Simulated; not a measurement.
# Te2B, a composed functional: a self-consistent calculation at fixed positions

Program: an electronic-structure code (development build), plane waves with its own PAW datasets. The cell is a known structure type with other elements put in, then strained and with its atoms displaced. It was generated, and needn't be a real material.

## Input

Lengths are in Å, energies in eV and positions fractional. Keys for the starting density, mixing and convergence are left out.

```yaml
crystal:
  lattice:
    - [1.927431, 3.440111, -0.03082]
    - [-2.017509, 3.492117, 0.056599]
    - [-0.119829, 0.020402, 5.388187]
  atoms:
    - { symbol: Te, position: [0.319015, 0.307296, 0.762781] }
    - { symbol: Te, position: [0.629566, 0.696232, 0.257055] }
    - { symbol: B, position: [0.987463, 0.99056, 0.004937] }
kpoints:
  mp_grid: { grid: [5, 5, 4], shift: [0.5, 0.5, 0.5] }
magnetization:
  spin_polarized: false
scf:
  occupations: { method: fermi_dirac }
  lower_state_search: "off"
hamiltonian:
  pseudopotentials: { kind: paw }
  xc: { exchange: { rpw86: 0.69, pbe: 0.31 }, correlation: pbe }
basis:
  ecutwfc: 420
```

## Result

- Free energy: -14186.0198 eV per cell, -4728.6733 eV per atom (its zero depends on the PAW datasets)
- Energy extrapolated to zero smearing: -14185.9882 eV per cell
- Valence electrons: 35
- k-points at the start of the run: 50
- Spin: not polarised

Electrons near each atom are the smooth valence density's integral over a sphere (radii in Å: Te 1.40, B 1.15). The spheres may overlap, only waves up to 11 Å⁻¹ are summed, and the values aren't ionic charges.

| Atom | Electrons |
|---|---|
| Te 1 | 13.96 |
| Te 2 | 13.97 |
| B 3 | 2.31 |

Long-wave Fourier components of the smooth valence density, as its integral over the cell times exp(-iG·r), in electrons:

| h k l | d, Å | Re | Im |
|---|---|---|---|
| 0 0 1 | 5.384 | 2.74 | -0.11 |
| 1 1 0 | 3.465 | -10.5 | -1.62 |
| 0 1 0 | 3.465 | -5.54 | 0.17 |
| 1 0 0 | 3.388 | -9.85 | -1.73 |
| 0 1 1 | 2.971 | 18.5 | -1.22 |
| 1 1 1 | 2.923 | -13.7 | -1.19 |
| 1 0 -1 | 2.914 | -13.7 | -3.26 |
| 1 1 -1 | 2.905 | 15.4 | 3.27 |
| 0 1 -1 | 2.859 | -15.8 | -0.76 |
| 1 0 1 | 2.824 | 15.6 | 1.50 |
| 0 0 2 | 2.692 | -15.7 | 2.04 |
| 0 1 2 | 2.171 | 5.52 | -0.66 |
| 1 0 -2 | 2.144 | 7.16 | 2.02 |
| 1 1 2 | 2.133 | 7.71 | 0.22 |

This state isn't known to be the ground state.
